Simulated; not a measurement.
# Se6As4, HSE06: a self-consistent calculation at fixed positions

Program: an electronic-structure code (development build), plane waves with its own PAW datasets. The cell is a known structure type with other elements put in, at an estimated volume. It was generated, and needn't be a real material.

## Input

Lengths are in Å, energies in eV and positions fractional. Keys for the starting density, mixing and convergence are left out.

```yaml
crystal:
  lattice:
    - [0.0, 3.801743, 0.0]
    - [6.803944, -1.900872, 0.0]
    - [0.816616, 0.0, -9.333944]
  atoms:
    - { symbol: Se, position: [0.375, 0.75, 0.966] }
    - { symbol: Se, position: [0.625, 0.25, 0.034] }
    - { symbol: Se, position: [0.78, 0.56, 0.663] }
    - { symbol: Se, position: [0.22, 0.44, 0.337] }
    - { symbol: As, position: [0.615, 0.23, 0.555] }
    - { symbol: As, position: [0.385, 0.77, 0.445] }
    - { symbol: Se, position: [0.032, 0.064, 0.718] }
    - { symbol: Se, position: [0.968, 0.936, 0.282] }
    - { symbol: As, position: [0.205, 0.41, 0.855] }
    - { symbol: As, position: [0.795, 0.59, 0.145] }
kpoints:
  mp_grid: { grid: [3, 2, 1], shift: [0, 0, 0] }
magnetization:
  spin_polarized: false
scf:
  occupations: { method: fermi_dirac, width: 0.038 }
hamiltonian:
  pseudopotentials: { kind: paw }
  xc: hse06
basis:
  ecutwfc: 420
```

## Result

The hybrid ran on the mesh above. Its free energy and density were then corrected to a 5×3×2 mesh, by adding the change that a PBE run showed between the two meshes.

- Free energy: -52252.2931 eV per cell, -5225.2293 eV per atom (its zero depends on the PAW datasets)
- Valence electrons: 156
- k-points at the start of the run: 4
- Spin: not polarised

Electrons near each atom are the smooth valence density's integral over a sphere (radii in Å: Se 1.40, As 1.40). The spheres may overlap, only waves up to 11 Å⁻¹ are summed, and the values aren't ionic charges.

| Atom | Electrons |
|---|---|
| Se 1 | 14.90 |
| Se 2 | 14.90 |
| Se 3 | 14.94 |
| Se 4 | 14.94 |
| As 5 | 13.72 |
| As 6 | 13.72 |
| Se 7 | 14.88 |
| Se 8 | 14.88 |
| As 9 | 13.73 |
| As 10 | 13.73 |

Long-wave Fourier components of the smooth valence density, as the integral over the cell of the density times exp(-iG·r), in electrons:

| h k l | d, Å | Re | Im |
|---|---|---|---|
| 0 0 1 | 9.334 | -1.41 | 0.00 |
| 0 1 0 | 6.778 | -19.8 | 0.00 |
| 0 1 1 | 5.727 | 7.67 | 0.00 |
| 0 1 -1 | 5.271 | -23.4 | 0.00 |
| 0 0 2 | 4.667 | 0.31 | 0.00 |
| 0 1 2 | 4.011 | -12.1 | 0.00 |
| 0 1 -2 | 3.696 | 5.02 | 0.00 |
| 1 0 0 | 3.660 | 0.74 | 0.00 |
| 1 -1 0 | 3.660 | 0.73 | 0.00 |
| 1 0 1 | 3.435 | -4.32 | 0.00 |
| 1 -1 -1 | 3.435 | -4.32 | 0.00 |
| 0 2 0 | 3.389 | -1.76 | 0.00 |
| 1 0 -1 | 3.381 | -4.23 | 0.00 |
| 1 -1 1 | 3.381 | -4.23 | 0.00 |

This state isn't known to be the ground state.
